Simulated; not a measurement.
# Cu2Si2Ce2, a composed functional +U: a self-consistent calculation at fixed positions

Program: an electronic-structure code (development build), plane waves with its own PAW datasets. The cell is strained, with displaced atoms. It was generated, and needn't be a real material.

## Input

Lengths are in Å, energies in eV and positions fractional. Keys for the starting density, mixing and convergence are left out.

```yaml
crystal:
  lattice:
    - [4.316388, -0.001399, 0.000513]
    - [-2.159405, 3.742385, -0.002759]
    - [0.000968, -0.005447, 8.145941]
  atoms:
    - { symbol: Cu, position: [0.336344, 0.671458, 0.754941] }
    - { symbol: Cu, position: [0.681619, 0.336323, 0.252997] }
    - { symbol: Si, position: [0.345042, 0.665809, 0.242676] }
    - { symbol: Si, position: [0.676556, 0.355867, 0.750142] }
    - { symbol: Ce, position: [0.991699, 0.99987, 0.007957] }
    - { symbol: Ce, position: [0.005744, 0.007758, 0.499585] }
kpoints:
  mp_grid: { grid: [5, 5, 3], shift: [0.0, 0.0, 0.0] }
magnetization:
  spin_polarized: false
scf:
  occupations: { method: fermi_dirac }
hamiltonian:
  pseudopotentials: { kind: paw }
  xc:
    exchange: { pbe: { weight: 1.0, kappa: 1.202, mu: 0.1717 } }
    correlation: { pbe: { weight: 1.0, beta: 0.0324 } }
  hubbard:
    projectors: all-electron-ortho-atomic
    sites: [{ species: Cu, l: d, u_eff: 4.39 }]
basis:
  ecutwfc: 420
```

## Result

- Free energy: -27603.5227 eV per cell, -4600.5871 eV per atom (its zero depends on the PAW datasets)
- Energy extrapolated to zero smearing: -27603.2544 eV per cell
- Valence electrons: 70
- k-points at the start of the run: 38
- Spin: not polarised

Electrons near each atom are the smooth valence density's integral over a sphere (radii in Å: Cu 1.40, Si 1.40, Ce 1.40). The spheres may overlap, only waves up to 11 Å⁻¹ are summed, and the values aren't ionic charges.

| Atom | Electrons |
|---|---|
| Cu 1 | 18.65 |
| Cu 2 | 18.68 |
| Si 3 | 3.35 |
| Si 4 | 3.31 |
| Ce 5 | 9.29 |
| Ce 6 | 9.28 |

Eigenvalues of the Hubbard occupation matrices (for one spin):

- Cu 1 3d: 0.97 0.97 0.98 0.98 0.98
- Cu 2 3d: 0.97 0.97 0.98 0.98 0.98

Long-wave Fourier components of the smooth valence density, as its integral over the cell times exp(-iG·r), in electrons:

| h k l | d, Å | Re | Im |
|---|---|---|---|
| 0 0 1 | 8.146 | 0.38 | -0.54 |
| 0 0 2 | 4.073 | -23.1 | 0.77 |
| 0 1 0 | 3.742 | -5.39 | 0.24 |
| 1 -1 0 | 3.740 | -6.22 | 0.96 |
| 1 0 0 | 3.738 | -4.27 | 1.08 |
| 0 1 -1 | 3.402 | 24.1 | 0.83 |
| 1 -1 1 | 3.400 | -23.3 | 1.48 |
| 0 1 1 | 3.398 | -24.3 | 1.20 |
| 1 0 -1 | 3.398 | -24.7 | 1.39 |
| 1 -1 -1 | 3.398 | 23.0 | 0.40 |
| 1 0 1 | 3.397 | 24.4 | -1.90 |
| 0 1 -2 | 2.757 | 22.7 | 0.44 |
| 1 -1 2 | 2.756 | 23.2 | -1.30 |
| 1 0 -2 | 2.755 | 21.4 | 0.23 |

This state isn't known to be the ground state.
